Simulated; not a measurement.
# LuS2K, RPBE: a self-consistent calculation at fixed positions

Program: an electronic-structure code (development build), plane waves with its own PAW datasets. The cell is a known structure type with other elements put in, at an estimated volume, with no exact symmetry. It was generated, and needn't be a real material.

## Input

Lengths are in Å, energies in eV and positions fractional. Keys for the starting density, mixing and convergence are left out.

```yaml
crystal:
  lattice:
    - [1.86875747, 3.31611336, 0.00666742]
    - [-1.97874848, 3.37961689, 0.01762126]
    - [0.01576969, -2.20516063, 7.60028306]
  atoms:
    - { symbol: Lu, position: [0.507343, 0.508791, 0.482764] }
    - { symbol: S, position: [0.278708, 0.188204, 0.710007] }
    - { symbol: S, position: [0.800034, 0.766143, 0.314617] }
    - { symbol: K, position: [0.024671, 0.939962, 0.989719] }
kpoints:
  mp_grid: { grid: [6, 5, 3], shift: [0.5, 0.0, 0.5] }
magnetization:
  spin_polarized: false
scf:
  occupations: { method: fermi_dirac }
  lower_state_search: "off"
hamiltonian:
  pseudopotentials: { kind: paw }
  xc: rpbe
basis:
  ecutwfc: 420
```

## Result

- Free energy: -18104.7315 eV per cell, -4526.1829 eV per atom (its zero depends on the PAW datasets)
- Energy extrapolated to zero smearing: -18104.7315 eV per cell
- Valence electrons: 46
- k-points at the start of the run: 45
- Spin: not polarised

Electrons near each atom are the smooth valence density's integral over a sphere (radii in Å: Lu 1.40, S 1.32, K 1.40). The spheres may overlap, only waves up to 11 Å⁻¹ are summed, and the values aren't ionic charges.

| Atom | Electrons |
|---|---|
| Lu 1 | 22.92 |
| S 2 | 5.38 |
| S 3 | 5.55 |
| K 4 | 7.87 |

Long-wave Fourier components of the smooth valence density, as its integral over the cell times exp(-iG·r), in electrons:

| h k l | d, Å | Re | Im |
|---|---|---|---|
| 0 0 1 | 7.608 | -18.6 | -1.63 |
| 0 0 2 | 3.804 | 18.9 | 5.84 |
| 0 1 0 | 3.350 | -11.4 | 3.31 |
| 1 1 -1 | 3.308 | -12.1 | 4.62 |
| 1 0 0 | 3.254 | -12.1 | -0.11 |
| 0 1 -1 | 3.236 | 16.8 | -2.61 |
| 1 1 0 | 3.217 | 17.3 | -0.02 |
| 1 0 -1 | 3.161 | 17.0 | -2.90 |
| 0 1 1 | 2.921 | 25.7 | 3.28 |
| 1 1 -2 | 2.878 | 25.5 | -4.52 |
| 1 0 1 | 2.848 | 25.7 | -0.89 |
| 1 1 1 | 2.708 | -9.14 | 0.71 |
| 0 1 -2 | 2.707 | -9.40 | 6.02 |
| 1 0 -2 | 2.670 | -8.75 | 2.66 |

This state isn't known to be the ground state.
